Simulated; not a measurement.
# Ba2La2Ag2Te6, r2SCAN: a self-consistent calculation at fixed positions

Program: an electronic-structure code (development build), plane waves with its own PAW datasets. The cell is a known structure type with other elements put in, then strained and with its atoms displaced. It was generated, and needn't be a real material.

## Input

Lengths are in Å, energies in eV and positions fractional. Keys for the starting density, mixing and convergence are left out.

```yaml
crystal:
  lattice:
    - [4.609711, -0.118673, 0.012015]
    - [2.501738, -7.643897, -0.013018]
    - [-0.03042, -0.029035, -11.998172]
  atoms:
    - { symbol: Ba, position: [0.7499, 0.500247, 0.735831] }
    - { symbol: Ba, position: [0.291424, 0.482627, 0.252878] }
    - { symbol: La, position: [0.969528, 0.990974, 0.019025] }
    - { symbol: La, position: [0.951733, 0.989348, 0.50142] }
    - { symbol: Ag, position: [0.538069, 0.034595, 0.751474] }
    - { symbol: Ag, position: [0.570202, 0.941428, 0.254357] }
    - { symbol: Te, position: [0.391844, 0.286557, 0.94467] }
    - { symbol: Te, position: [0.63388, 0.754588, 0.457064] }
    - { symbol: Te, position: [0.663877, 0.730544, 0.074578] }
    - { symbol: Te, position: [0.409504, 0.254062, 0.530405] }
    - { symbol: Te, position: [0.063074, 0.83706, 0.752614] }
    - { symbol: Te, position: [0.911136, 0.159503, 0.262809] }
kpoints:
  mp_grid: { grid: [4, 3, 2], shift: [0.5, 0.5, 0.0] }
magnetization:
  spin_polarized: false
scf:
  occupations: { method: methfessel_paxton, width: 0.245 }
  lower_state_search: "off"
hamiltonian:
  pseudopotentials: { kind: paw }
  xc: r2scan
basis:
  ecutwfc: 500
```

## Result

- Free energy: -81651.2402 eV per cell, -6804.2700 eV per atom (its zero depends on the PAW datasets)
- Energy extrapolated to zero smearing: -81651.2402 eV per cell
- Valence electrons: 176
- k-points at the start of the run: 12
- Spin: not polarised

Electrons near each atom are the smooth valence density's integral over a sphere (radii in Å: Ba 1.40, La 1.40, Ag 1.40, Te 1.40). The spheres may overlap, only waves up to 11 Å⁻¹ are summed, and the values aren't ionic charges.

| Atom | Electrons |
|---|---|
| Ba 1 | 7.29 |
| Ba 2 | 7.32 |
| La 3 | 8.16 |
| La 4 | 8.37 |
| Ag 5 | 18.12 |
| Ag 6 | 18.12 |
| Te 7 | 14.17 |
| Te 8 | 14.31 |
| Te 9 | 14.27 |
| Te 10 | 14.29 |
| Te 11 | 14.34 |
| Te 12 | 14.30 |

Long-wave Fourier components of the smooth valence density, as its integral over the cell times exp(-iG·r), in electrons:

| h k l | d, Å | Re | Im |
|---|---|---|---|
| 0 0 1 | 11.998 | -4.16 | -3.99 |
| 0 1 0 | 7.577 | 46.1 | 3.20 |
| 0 1 1 | 6.421 | -1.99 | -0.24 |
| 0 1 -1 | 6.392 | -7.36 | 1.59 |
| 0 0 2 | 5.999 | -15.9 | 0.51 |
| 0 1 2 | 4.715 | -13.3 | -2.85 |
| 0 1 -2 | 4.692 | -29.4 | -5.24 |
| 1 1 0 | 4.471 | -26.1 | 20.2 |
| 1 0 0 | 4.344 | -30.7 | 20.7 |
| 1 1 -1 | 4.194 | 19.3 | -1.58 |
| 1 1 1 | 4.184 | -16.7 | 3.82 |
| 1 0 -1 | 4.093 | -11.2 | -2.37 |
| 1 0 1 | 4.076 | 17.2 | -1.57 |
| 0 0 3 | 3.999 | -6.01 | -5.62 |

This state isn't known to be the ground state.
